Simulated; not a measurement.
# Al3TmPbSi2, r2SCAN: a self-consistent calculation at fixed positions

Program: an electronic-structure code (development build), plane waves with its own PAW datasets. The cell is a crystal's, with a point defect. It was generated, and needn't be a real material.

## Input

Lengths are in Å, energies in eV and positions fractional. Keys for the starting density, mixing and convergence are left out.

```yaml
crystal:
  lattice:
    - [0.099178, 4.202934, -0.055239]
    - [5.05044, -1.977167, 0.012478]
    - [1.226954, 0.118237, -6.777977]
  atoms:
    - { symbol: Al, position: [0.972313, 0.964857, 0.018522] }
    - { symbol: Tm, position: [0.610737, 0.203114, 0.6684], spin: 2.0 }
    - { symbol: Pb, position: [0.432201, 0.779797, 0.33523] }
    - { symbol: Al, position: [0.326091, 0.596668, 0.863056] }
    - { symbol: Al, position: [0.662202, 0.399581, 0.149432] }
    - { symbol: Si, position: [0.055157, 0.147017, 0.386012] }
    - { symbol: Si, position: [0.889296, 0.825726, 0.651447] }
kpoints:
  mp_grid: { grid: [5, 4, 3], shift: [0.0, 0.0, 0.0] }
magnetization:
  spin_polarized: true
scf:
  occupations: { method: fermi_dirac, width: 0.0614 }
hamiltonian:
  pseudopotentials: { kind: paw }
  xc: r2scan
basis:
  ecutwfc: 500
```

## Result

- Free energy: -27742.1549 eV per cell, -3963.1650 eV per atom (its zero depends on the PAW datasets)
- Energy extrapolated to zero smearing: -27742.1216 eV per cell
- Valence electrons: 54
- k-points at the start of the run: 31
- Spin: collinear
- Total spin moment of the cell: about 1.6 μB

Electrons near each atom are the smooth valence density's integral over a sphere (radii in Å: Al 1.40, Tm 1.40, Pb 1.40, Si 1.40). The spheres may overlap, only waves up to 11 Å⁻¹ are summed, and the values aren't ionic charges. The spin moments are the program's own, from other spheres that don't overlap.

| Atom | Electrons | Spin moment, μB |
|---|---|---|
| Al 1 | 1.90 | 0.00 |
| Tm 2 | 20.87 | 1.57 |
| Pb 3 | 12.10 | 0.00 |
| Al 4 | 1.95 | 0.00 |
| Al 5 | 1.89 | 0.00 |
| Si 6 | 3.51 | 0.00 |
| Si 7 | 3.57 | 0.00 |

Long-wave Fourier components of the smooth valence density, as its integral over the cell times exp(-iG·r), in electrons:

| h k l | d, Å | Re | Im |
|---|---|---|---|
| 0 0 1 | 6.773 | -15.7 | 7.97 |
| 0 1 0 | 5.012 | 9.34 | -7.43 |
| 0 1 1 | 4.428 | 14.9 | 7.22 |
| 1 0 0 | 3.932 | -19.1 | 8.35 |
| 1 -1 0 | 3.815 | -16.0 | -1.85 |
| 0 1 -1 | 3.721 | -23.9 | 1.18 |
| 1 0 1 | 3.550 | -3.82 | -8.30 |
| 1 -1 -1 | 3.390 | -5.39 | 8.52 |
| 0 0 2 | 3.386 | -12.6 | -6.99 |
| 1 0 -1 | 3.268 | 20.8 | 1.09 |
| 1 -1 1 | 3.262 | 21.5 | -6.99 |
| 0 1 2 | 3.075 | -20.8 | 1.22 |
| 1 0 2 | 2.696 | 20.6 | 0.70 |
| 1 1 0 | 2.670 | 7.91 | 7.18 |

This state isn't known to be the ground state. An open f shell has many self-consistent states, and a run often ends in a higher one.
